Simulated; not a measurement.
# PrAg2Si2, r2SCAN: a self-consistent calculation at fixed positions

Program: an electronic-structure code (development build), plane waves with its own PAW datasets. The cell is strained, with displaced atoms. It was generated, and needn't be a real material.

## Input

Lengths are in Å, energies in eV and positions fractional. Keys for the starting density, mixing and convergence are left out.

```yaml
crystal:
  lattice:
    - [0.056818, 4.165346, -0.04513]
    - [4.200564, 0.056818, 0.011096]
    - [2.114699, 2.167987, -5.287304]
  atoms:
    - { symbol: Pr, position: [0.996892, 0.000611, 0.004017] }
    - { symbol: Ag, position: [0.759874, 0.25527, 0.484815] }
    - { symbol: Ag, position: [0.245183, 0.73068, 0.500364] }
    - { symbol: Si, position: [0.375844, 0.360397, 0.247307] }
    - { symbol: Si, position: [0.621587, 0.618855, 0.758158] }
kpoints:
  mp_grid: { grid: [5, 5, 4], shift: [0.5, 0.5, 0.5] }
magnetization:
  spin_polarized: false
scf:
  occupations: { method: fermi_dirac, width: 0.0137 }
  lower_state_search: standard
hamiltonian:
  pseudopotentials: { kind: paw }
  xc: r2scan
basis:
  ecutwfc: 500
```

## Result

- Free energy: -23434.9180 eV per cell, -4686.9836 eV per atom (its zero depends on the PAW datasets)
- Energy extrapolated to zero smearing: -23434.9123 eV per cell
- Valence electrons: 59
- k-points at the start of the run: 50
- Spin: not polarised

Electrons near each atom are the smooth valence density's integral over a sphere (radii in Å: Pr 1.40, Ag 1.40, Si 1.40). The spheres may overlap, only waves up to 11 Å⁻¹ are summed, and the values aren't ionic charges.

| Atom | Electrons |
|---|---|
| Pr 1 | 10.37 |
| Ag 2 | 18.44 |
| Ag 3 | 18.44 |
| Si 4 | 3.61 |
| Si 5 | 3.50 |

Long-wave Fourier components of the smooth valence density, as its integral over the cell times exp(-iG·r), in electrons:

| h k l | d, Å | Re | Im |
|---|---|---|---|
| 0 0 1 | 5.269 | -23.0 | -1.78 |
| 0 1 0 | 3.909 | 2.66 | -0.31 |
| 1 0 1 | 3.901 | 4.88 | -0.02 |
| 0 1 1 | 3.893 | 5.52 | -0.30 |
| 1 0 0 | 3.844 | 6.12 | 0.10 |
| 1 1 1 | 2.998 | -17.5 | -1.82 |
| 1 -1 0 | 2.917 | -17.5 | 1.50 |
| 1 0 2 | 2.714 | 4.58 | -0.27 |
| 0 1 -1 | 2.702 | 8.71 | 0.18 |
| 0 1 2 | 2.687 | 6.06 | -0.16 |
| 1 0 -1 | 2.657 | 3.32 | 0.37 |
| 0 0 2 | 2.635 | 25.5 | 1.93 |
| 1 1 2 | 2.619 | 27.0 | 2.59 |
| 1 1 0 | 2.593 | 26.6 | 0.70 |

This state isn't known to be the ground state.
